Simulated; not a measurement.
# F6CoSn, r2SCANh: a self-consistent calculation at fixed positions

Program: an electronic-structure code (development build), plane waves with its own PAW datasets. The cell is strained, with displaced atoms. It was generated, and needn't be a real material.

## Input

Lengths are in Å, energies in eV and positions fractional. Keys for the starting density, mixing and convergence are left out.

```yaml
crystal:
  lattice:
    - [5.278996, -0.139119, 0.110979]
    - [-2.759978, 4.595333, 0.016649]
    - [0.179231, -2.942939, 4.536408]
  atoms:
    - { symbol: F, position: [0.428169, 0.238049, 0.255477] }
    - { symbol: F, position: [0.995284, 0.434222, 0.237862] }
    - { symbol: F, position: [0.785487, 0.816486, 0.236454] }
    - { symbol: F, position: [0.582991, 0.763648, 0.750293] }
    - { symbol: F, position: [0.978848, 0.571805, 0.759123] }
    - { symbol: F, position: [0.165644, 0.158226, 0.734636] }
    - { symbol: Co, position: [0.487972, 0.985062, 0.482223] }
    - { symbol: Sn, position: [0.997965, 0.036518, 0.029231] }
kpoints:
  mp_grid: { grid: [3, 3, 2], shift: [0, 0, 0] }
magnetization:
  spin_polarized: false
scf:
  occupations: { method: fermi_dirac }
hamiltonian:
  pseudopotentials: { kind: paw }
  xc: r2scanh
basis:
  ecutwfc: 500
```

## Result

The hybrid ran on the mesh above. Its free energy and density were then corrected to a 4×5×4 mesh, by adding the change that an r2SCAN run showed between the two meshes.

- Free energy: -16023.5788 eV per cell, -2002.9473 eV per atom (its zero depends on the PAW datasets)
- Valence electrons: 73
- k-points at the start of the run: 10
- Spin: not polarised

Electrons near each atom are the smooth valence density's integral over a sphere (radii in Å: F 0.96, Co 1.39, Sn 1.40). The spheres may overlap, only waves up to 11 Å⁻¹ are summed, and the values aren't ionic charges.

| Atom | Electrons |
|---|---|
| F 1 | 6.69 |
| F 2 | 6.77 |
| F 3 | 6.76 |
| F 4 | 6.72 |
| F 5 | 6.69 |
| F 6 | 6.72 |
| Co 7 | 15.40 |
| Sn 8 | 12.81 |

Long-wave Fourier components of the smooth valence density, as the integral over the cell of the density times exp(-iG·r), in electrons:

| h k l | d, Å | Re | Im |
|---|---|---|---|
| 0 0 1 | 4.580 | -3.48 | -3.33 |
| 1 -1 0 | 4.387 | 2.01 | 2.32 |
| 1 0 0 | 4.301 | 1.97 | 1.20 |
| 0 1 -1 | 4.250 | 1.92 | 0.00 |
| 1 -1 1 | 3.897 | 17.9 | 3.16 |
| 0 1 0 | 3.835 | 18.3 | -0.16 |
| 1 0 -1 | 3.646 | 18.4 | 0.55 |
| 1 0 1 | 2.792 | 24.0 | 3.55 |
| 1 -1 -1 | 2.738 | 21.3 | 0.95 |
| 0 1 -2 | 2.691 | 22.7 | -0.42 |
| 1 -2 1 | 2.679 | 5.77 | 0.23 |
| 2 -1 0 | 2.635 | 4.58 | 2.02 |
| 1 1 -1 | 2.557 | 5.64 | -0.34 |
| 1 -1 2 | 2.390 | -7.94 | -4.18 |

This state isn't known to be the ground state. Spin polarisation was switched off, and a magnetic state may lie much lower.
